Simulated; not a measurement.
# ITmO4Bi2P4Cu2Y2, PBE: a self-consistent calculation at fixed positions

Program: an electronic-structure code (development build), plane waves with its own PAW datasets. The cell is a stack of two films. It was generated, and needn't be a real material.

## Input

Lengths are in Å, energies in eV and positions fractional. Keys for the starting density, mixing and convergence are left out.

```yaml
crystal:
  lattice:
    - [3.657926, 0.052992, -0.005652]
    - [0.033668, 3.852725, -0.074173]
    - [-0.029596, -0.38857, 20.302128]
  atoms:
    - { symbol: I, position: [0.549125, 0.818543, 0.437336] }
    - { symbol: Tm, position: [0.571504, 0.795938, 0.185883] }
    - { symbol: O, position: [0.989141, 0.789483, 0.122603] }
    - { symbol: O, position: [0.672028, 0.384818, 0.116494] }
    - { symbol: O, position: [0.034139, 0.82299, 0.247256] }
    - { symbol: O, position: [0.605058, 0.280051, 0.249812] }
    - { symbol: Bi, position: [0.068362, 0.274851, 0.061711] }
    - { symbol: Bi, position: [0.050388, 0.34563, 0.297267] }
    - { symbol: P, position: [0.904699, 0.96272, 0.842814] }
    - { symbol: P, position: [0.363665, 0.520379, 0.840038] }
    - { symbol: Cu, position: [0.916548, 0.065865, 0.613954] }
    - { symbol: Cu, position: [0.339759, 0.585679, 0.606468] }
    - { symbol: "Y", position: [0.939564, 0.529174, 0.728957] }
    - { symbol: "Y", position: [0.333568, 0.0417, 0.950428] }
    - { symbol: P, position: [0.927972, 0.53903, 0.531723] }
    - { symbol: P, position: [0.369717, 0.190628, 0.669679] }
kpoints:
  mp_grid: { grid: [5, 5, 1], shift: [0.5, 0.5, 0.5] }
magnetization:
  spin_polarized: false
scf:
  occupations: { method: fermi_dirac }
  lower_state_search: "off"
hamiltonian:
  pseudopotentials: { kind: paw }
  xc: pbe
basis:
  ecutwfc: 420
```

## Result

- Free energy: -71455.9968 eV per cell, -4465.9998 eV per atom (its zero depends on the PAW datasets)
- Energy extrapolated to zero smearing: -71455.7326 eV per cell
- Valence electrons: 174
- k-points at the start of the run: 13
- Spin: not polarised

Electrons near each atom are the smooth valence density's integral over a sphere (radii in Å: I 1.40, Tm 1.40, O 0.95, Bi 1.40, P 1.39, Cu 1.40, Y 1.40). The spheres may overlap, only waves up to 11 Å⁻¹ are summed, and the values aren't ionic charges.

| Atom | Electrons |
|---|---|
| I 1 | 15.05 |
| Tm 2 | 21.42 |
| O 3 | 5.73 |
| O 4 | 5.85 |
| O 5 | 5.80 |
| O 6 | 5.86 |
| Bi 7 | 13.29 |
| Bi 8 | 13.12 |
| P 9 | 4.53 |
| P 10 | 4.51 |
| Cu 11 | 19.10 |
| Cu 12 | 19.22 |
| Y 13 | 9.16 |
| Y 14 | 9.07 |
| P 15 | 4.51 |
| P 16 | 5.53 |

Long-wave Fourier components of the smooth valence density, as its integral over the cell times exp(-iG·r), in electrons:

| h k l | d, Å | Re | Im |
|---|---|---|---|
| 0 0 1 | 20.291 | -10.5 | -15.5 |
| 0 0 2 | 10.145 | -13.0 | -48.7 |
| 0 0 3 | 6.764 | 1.23 | 25.6 |
| 0 0 4 | 5.073 | -22.1 | 5.11 |
| 0 0 5 | 4.058 | 24.3 | -21.5 |
| 0 1 0 | 3.850 | 1.01 | 11.7 |
| 0 1 -1 | 3.809 | -4.81 | -7.40 |
| 0 1 1 | 3.756 | 13.6 | -14.5 |
| 1 0 0 | 3.657 | 3.08 | 1.02 |
| 0 1 -2 | 3.646 | 4.83 | -8.83 |
| 1 0 -1 | 3.601 | -10.7 | -13.1 |
| 1 0 1 | 3.598 | 16.2 | 11.1 |
| 0 1 2 | 3.554 | 13.4 | 0.22 |
| 1 0 -2 | 3.443 | -8.83 | -3.20 |

This state isn't known to be the ground state.
